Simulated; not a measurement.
# Sb8Os4, r2SCAN: a self-consistent calculation at fixed positions

Program: an electronic-structure code (development build), plane waves with its own PAW datasets. The cell is a known structure type with other elements put in, then strained and with its atoms displaced. It was generated, and needn't be a real material.

## Input

Lengths are in Å, energies in eV and positions fractional. Keys for the starting density, mixing and convergence are left out.

```yaml
crystal:
  lattice:
    - [6.607431, 0.182259, 0.174072]
    - [0.182259, 6.067824, 0.113107]
    - [0.174072, 0.113107, 6.174886]
  atoms:
    - { symbol: Sb, position: [0.318977, 0.377288, 0.369972] }
    - { symbol: Sb, position: [0.051311, 0.622278, 0.870141] }
    - { symbol: Sb, position: [0.90001, 0.113069, 0.61647] }
    - { symbol: Sb, position: [0.644831, 0.899165, 0.163031] }
    - { symbol: Sb, position: [0.613927, 0.60794, 0.600249] }
    - { symbol: Sb, position: [0.865784, 0.340848, 0.124915] }
    - { symbol: Sb, position: [0.139513, 0.877629, 0.351877] }
    - { symbol: Sb, position: [0.365216, 0.142125, 0.857455] }
    - { symbol: Os, position: [0.006202, 0.030885, 0.013302] }
    - { symbol: Os, position: [0.495276, 0.025552, 0.533209] }
    - { symbol: Os, position: [0.451562, 0.512291, 0.966531] }
    - { symbol: Os, position: [0.956979, 0.49913, 0.517466] }
kpoints:
  mp_grid: { grid: [3, 3, 3], shift: [0.0, 0.5, 0.0] }
magnetization:
  spin_polarized: false
scf:
  occupations: { method: fermi_dirac }
  lower_state_search: "off"
hamiltonian:
  pseudopotentials: { kind: paw }
  xc: r2scan
basis:
  ecutwfc: 500
```

## Result

- Free energy: -97573.9287 eV per cell, -8131.1607 eV per atom (its zero depends on the PAW datasets)
- Energy extrapolated to zero smearing: -97573.7856 eV per cell
- Valence electrons: 184
- k-points at the start of the run: 14
- Spin: not polarised

Electrons near each atom are the smooth valence density's integral over a sphere (radii in Å: Sb 1.40, Os 1.40). The spheres may overlap, only waves up to 11 Å⁻¹ are summed, and the values aren't ionic charges.

| Atom | Electrons |
|---|---|
| Sb 1 | 13.30 |
| Sb 2 | 13.42 |
| Sb 3 | 13.44 |
| Sb 4 | 13.18 |
| Sb 5 | 13.50 |
| Sb 6 | 13.71 |
| Sb 7 | 13.38 |
| Sb 8 | 13.64 |
| Os 9 | 15.65 |
| Os 10 | 15.33 |
| Os 11 | 14.96 |
| Os 12 | 15.45 |

Long-wave Fourier components of the smooth valence density, as its integral over the cell times exp(-iG·r), in electrons:

| h k l | d, Å | Re | Im |
|---|---|---|---|
| 1 0 0 | 6.592 | 8.21 | -0.93 |
| 0 0 1 | 6.165 | -3.81 | 2.03 |
| 0 1 0 | 6.058 | 1.59 | -8.59 |
| 1 0 1 | 4.627 | 4.55 | -6.36 |
| 1 1 0 | 4.590 | -3.73 | -1.71 |
| 0 1 1 | 4.398 | 2.58 | -8.77 |
| 1 0 -1 | 4.388 | 4.47 | 0.58 |
| 1 -1 0 | 4.341 | 3.43 | 1.27 |
| 0 1 -1 | 4.248 | -0.40 | 3.83 |
| 1 1 1 | 3.799 | 17.3 | 0.45 |
| 1 1 -1 | 3.575 | 15.6 | 10.1 |
| 1 -1 1 | 3.566 | 21.6 | 5.04 |
| 1 -1 -1 | 3.533 | 3.78 | 2.98 |
| 2 0 0 | 3.296 | 36.4 | 12.3 |

This state isn't known to be the ground state.
